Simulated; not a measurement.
# Ag4, r2SCANh: a self-consistent calculation at fixed positions

Program: an electronic-structure code (development build), plane waves with its own PAW datasets. The cell matches entry 1509194 of the Crystallography Open Database, at 0.976 times its volume per atom.

## Input

Lengths are in Å, energies in eV and positions fractional. Keys for the starting density, mixing and convergence are left out.

```yaml
crystal:
  lattice:
    - [2.86245588, 0.0, 0.0]
    - [-1.43122794, 2.47895701, 0.0]
    - [0.0, 0.0, 9.91773223]
  atoms:
    - { symbol: Ag, position: [0.3333, 0.6667, 0.25] }
    - { symbol: Ag, position: [0.6666, 0.3333, 0.75] }
    - { symbol: Ag, position: [0.0, 0.0, 0.0] }
    - { symbol: Ag, position: [0.0, 0.0, 0.5] }
kpoints:
  mp_grid: { grid: [5, 5, 1], shift: [0, 0, 0] }
magnetization:
  spin_polarized: false
scf:
  occupations: { method: fermi_dirac }
hamiltonian:
  pseudopotentials: { kind: paw }
  xc: r2scanh
basis:
  ecutwfc: 500
```

## Result

The hybrid ran on the mesh above. Its free energy and density were then corrected to a 7×7×2 mesh, by adding the change that an r2SCAN run showed between the two meshes.

- Free energy: -30414.8282 eV per cell, -7603.7071 eV per atom (its zero depends on the PAW datasets)
- Valence electrons: 76
- k-points at the start of the run: 9
- Spin: not polarised

Electrons near each atom are the smooth valence density's integral over a sphere (radii in Å: Ag 1.40). The spheres may overlap, only waves up to 11 Å⁻¹ are summed, and the values aren't ionic charges.

| Atom | Electrons |
|---|---|
| Ag 1 | 18.10 |
| Ag 2 | 18.10 |
| Ag 3 | 18.10 |
| Ag 4 | 18.10 |

Long-wave Fourier components of the smooth valence density, as its integral over the cell times exp(-iG·r), in electrons:

| h k l | d, Å | Re | Im |
|---|---|---|---|
| 0 0 4 | 2.479 | 43.0 | 0.00 |
| 1 0 0 | 2.479 | 10.7 | 0.00 |
| 1 -1 0 | 2.479 | 10.7 | 0.00 |
| 0 1 0 | 2.479 | 10.7 | 0.00 |
| 1 0 1 | 2.405 | -18.1 | -0.01 |
| 1 0 -1 | 2.405 | 18.1 | 0.01 |
| 1 -1 1 | 2.405 | 18.1 | 0.01 |
| 1 -1 -1 | 2.405 | -18.1 | -0.01 |
| 0 1 1 | 2.405 | 18.1 | 0.00 |
| 0 1 -1 | 2.405 | -18.1 | 0.00 |
| 1 0 2 | 2.217 | 28.6 | 0.00 |
| 1 0 -2 | 2.217 | 28.6 | 0.00 |
| 1 -1 2 | 2.217 | 28.6 | 0.00 |
| 1 -1 -2 | 2.217 | 28.6 | 0.00 |

This state isn't known to be the ground state.
